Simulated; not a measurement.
# Tb10Ge6, PBE: a self-consistent calculation at fixed positions

Program: an electronic-structure code (development build), plane waves with its own PAW datasets. The cell is strained, with displaced atoms. It was generated, and needn't be a real material.

## Input

Lengths are in Å, energies in eV and positions fractional. Keys for the starting density, mixing and convergence are left out.

```yaml
crystal:
  lattice:
    - [8.358197, -0.028518, 0.377089]
    - [-4.203795, 7.510386, -0.057998]
    - [0.281918, 0.112698, 6.40954]
  atoms:
    - { symbol: Tb, position: [0.314202, 0.659565, 0.989491] }
    - { symbol: Tb, position: [0.671042, 0.32848, 0.515056] }
    - { symbol: Tb, position: [0.662808, 0.339589, 0.988848] }
    - { symbol: Tb, position: [0.338909, 0.656824, 0.495163] }
    - { symbol: Ge, position: [0.600184, 0.998004, 0.242859] }
    - { symbol: Ge, position: [0.601975, 0.599442, 0.750598] }
    - { symbol: Ge, position: [0.009707, 0.620529, 0.251502] }
    - { symbol: Ge, position: [0.40969, 0.007954, 0.740733] }
    - { symbol: Ge, position: [0.39171, 0.380001, 0.253613] }
    - { symbol: Ge, position: [0.018956, 0.386424, 0.737694] }
    - { symbol: Tb, position: [0.257852, 0.991348, 0.24718] }
    - { symbol: Tb, position: [0.230965, 0.255341, 0.777328] }
    - { symbol: Tb, position: [0.991325, 0.242272, 0.25875] }
    - { symbol: Tb, position: [0.754214, 0.995922, 0.767556] }
    - { symbol: Tb, position: [0.759251, 0.737581, 0.261171] }
    - { symbol: Tb, position: [0.001602, 0.758955, 0.74279] }
kpoints:
  mp_grid: { grid: [3, 3, 3], shift: [0.0, 0.0, 0.5] }
magnetization:
  spin_polarized: false
scf:
  occupations: { method: fermi_dirac }
  lower_state_search: "off"
hamiltonian:
  pseudopotentials: { kind: paw }
  xc: pbe
basis:
  ecutwfc: 420
```

## Result

- Free energy: -125167.4912 eV per cell, -7822.9682 eV per atom (its zero depends on the PAW datasets)
- Energy extrapolated to zero smearing: -125163.5901 eV per cell
- Valence electrons: 274
- k-points at the start of the run: 14
- Spin: not polarised

Electrons near each atom are the smooth valence density's integral over a sphere (radii in Å: Tb 1.40, Ge 1.40). The spheres may overlap, only waves up to 11 Å⁻¹ are summed, and the values aren't ionic charges.

| Atom | Electrons |
|---|---|
| Tb 1 | 16.96 |
| Tb 2 | 16.97 |
| Tb 3 | 16.97 |
| Tb 4 | 16.96 |
| Ge 5 | 13.00 |
| Ge 6 | 13.05 |
| Ge 7 | 13.10 |
| Ge 8 | 12.98 |
| Ge 9 | 12.99 |
| Ge 10 | 13.15 |
| Tb 11 | 16.89 |
| Tb 12 | 16.96 |
| Tb 13 | 16.86 |
| Tb 14 | 16.88 |
| Tb 15 | 16.90 |
| Tb 16 | 16.84 |

Long-wave Fourier components of the smooth valence density, as its integral over the cell times exp(-iG·r), in electrons:

| h k l | d, Å | Re | Im |
|---|---|---|---|
| 0 1 0 | 7.492 | -15.3 | -0.92 |
| 1 -1 0 | 7.311 | -13.9 | 0.83 |
| 1 0 0 | 7.255 | -12.2 | -1.84 |
| 0 0 1 | 6.387 | 0.62 | 3.01 |
| 1 0 1 | 5.037 | -2.05 | -2.89 |
| 1 -1 1 | 4.962 | -4.21 | 2.03 |
| 0 1 1 | 4.948 | 5.58 | -4.26 |
| 0 1 -1 | 4.778 | -1.58 | 0.14 |
| 1 -1 -1 | 4.671 | 7.03 | -2.62 |
| 1 0 -1 | 4.583 | 0.94 | -2.52 |
| 1 -2 0 | 4.301 | -12.1 | -0.57 |
| 1 1 0 | 4.267 | -0.48 | 4.49 |
| 2 -1 0 | 4.167 | 8.09 | 7.18 |
| 0 2 0 | 3.746 | -22.9 | -0.45 |

This state isn't known to be the ground state.
